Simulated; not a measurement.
# Mn2Ca6N6, r2SCAN: a self-consistent calculation at fixed positions

Program: an electronic-structure code (development build), plane waves with its own PAW datasets. The cell is a crystal's, with a point defect. It was generated, and needn't be a real material.

## Input

Lengths are in Å, energies in eV and positions fractional. Keys for the starting density, mixing and convergence are left out.

```yaml
crystal:
  lattice:
    - [4.405821, 2.539942, 3.052343]
    - [-4.380037, 2.532242, 3.021384]
    - [0.006224, -5.09304, 3.054342]
  atoms:
    - { symbol: Mn, position: [0.375646, 0.38847, 0.385226] }
    - { symbol: Mn, position: [0.610002, 0.612035, 0.618999] }
    - { symbol: Ca, position: [0.212489, 0.372059, 0.892553] }
    - { symbol: Ca, position: [0.89408, 0.196683, 0.364404] }
    - { symbol: Ca, position: [0.364367, 0.89445, 0.217753] }
    - { symbol: Ca, position: [0.808893, 0.631781, 0.093916] }
    - { symbol: Ca, position: [0.099036, 0.790622, 0.644162] }
    - { symbol: Ca, position: [0.626478, 0.106074, 0.804503] }
    - { symbol: "N", position: [0.543449, 0.266181, 0.15482] }
    - { symbol: "N", position: [0.169111, 0.530615, 0.27609] }
    - { symbol: "N", position: [0.276153, 0.166704, 0.534996] }
    - { symbol: "N", position: [0.467698, 0.715062, 0.871785] }
    - { symbol: "N", position: [0.847828, 0.473883, 0.721219] }
    - { symbol: "N", position: [0.712047, 0.85335, 0.447166] }
kpoints:
  mp_grid: { grid: [3, 3, 3], shift: [0.0, 0.5, 0.0] }
magnetization:
  spin_polarized: false
scf:
  occupations: { method: fermi_dirac }
  lower_state_search: "off"
hamiltonian:
  pseudopotentials: { kind: paw }
  xc: r2scan
basis:
  ecutwfc: 500
```

## Result

- Free energy: -21059.2385 eV per cell, -1504.2313 eV per atom (its zero depends on the PAW datasets)
- Energy extrapolated to zero smearing: -21059.1415 eV per cell
- Valence electrons: 120
- k-points at the start of the run: 14
- Spin: not polarised

Electrons near each atom are the smooth valence density's integral over a sphere (radii in Å: Mn 1.40, Ca 1.40, N 1.02). The spheres may overlap, only waves up to 11 Å⁻¹ are summed, and the values aren't ionic charges.

| Atom | Electrons |
|---|---|
| Mn 1 | 16.43 |
| Mn 2 | 15.82 |
| Ca 3 | 8.68 |
| Ca 4 | 8.68 |
| Ca 5 | 8.72 |
| Ca 6 | 8.66 |
| Ca 7 | 8.61 |
| Ca 8 | 8.64 |
| N 9 | 4.85 |
| N 10 | 5.04 |
| N 11 | 4.95 |
| N 12 | 4.86 |
| N 13 | 4.93 |
| N 14 | 4.83 |

Long-wave Fourier components of the smooth valence density, as the integral over the cell of the density times exp(-iG·r), in electrons:

| h k l | d, Å | Re | Im |
|---|---|---|---|
| 0 0 1 | 5.867 | -17.3 | -0.23 |
| 1 0 0 | 5.860 | -19.0 | -1.21 |
| 0 1 0 | 5.820 | -19.4 | 0.05 |
| 1 0 -1 | 4.405 | 12.3 | 1.21 |
| 0 1 -1 | 4.398 | 12.0 | 2.90 |
| 1 -1 0 | 4.393 | 12.1 | 1.35 |
| 1 0 1 | 3.928 | -6.78 | 1.42 |
| 0 1 1 | 3.909 | -6.92 | -0.93 |
| 1 1 0 | 3.909 | -6.74 | 2.21 |
| 1 -1 1 | 3.522 | -14.6 | -0.53 |
| 1 1 -1 | 3.514 | -16.0 | 0.42 |
| 1 -1 -1 | 3.511 | -19.5 | -2.58 |
| 1 1 1 | 3.043 | -1.08 | 0.24 |
| 0 0 2 | 2.933 | -7.93 | 2.41 |

This state isn't known to be the ground state. Spin polarisation was switched off, and a magnetic state may lie much lower.
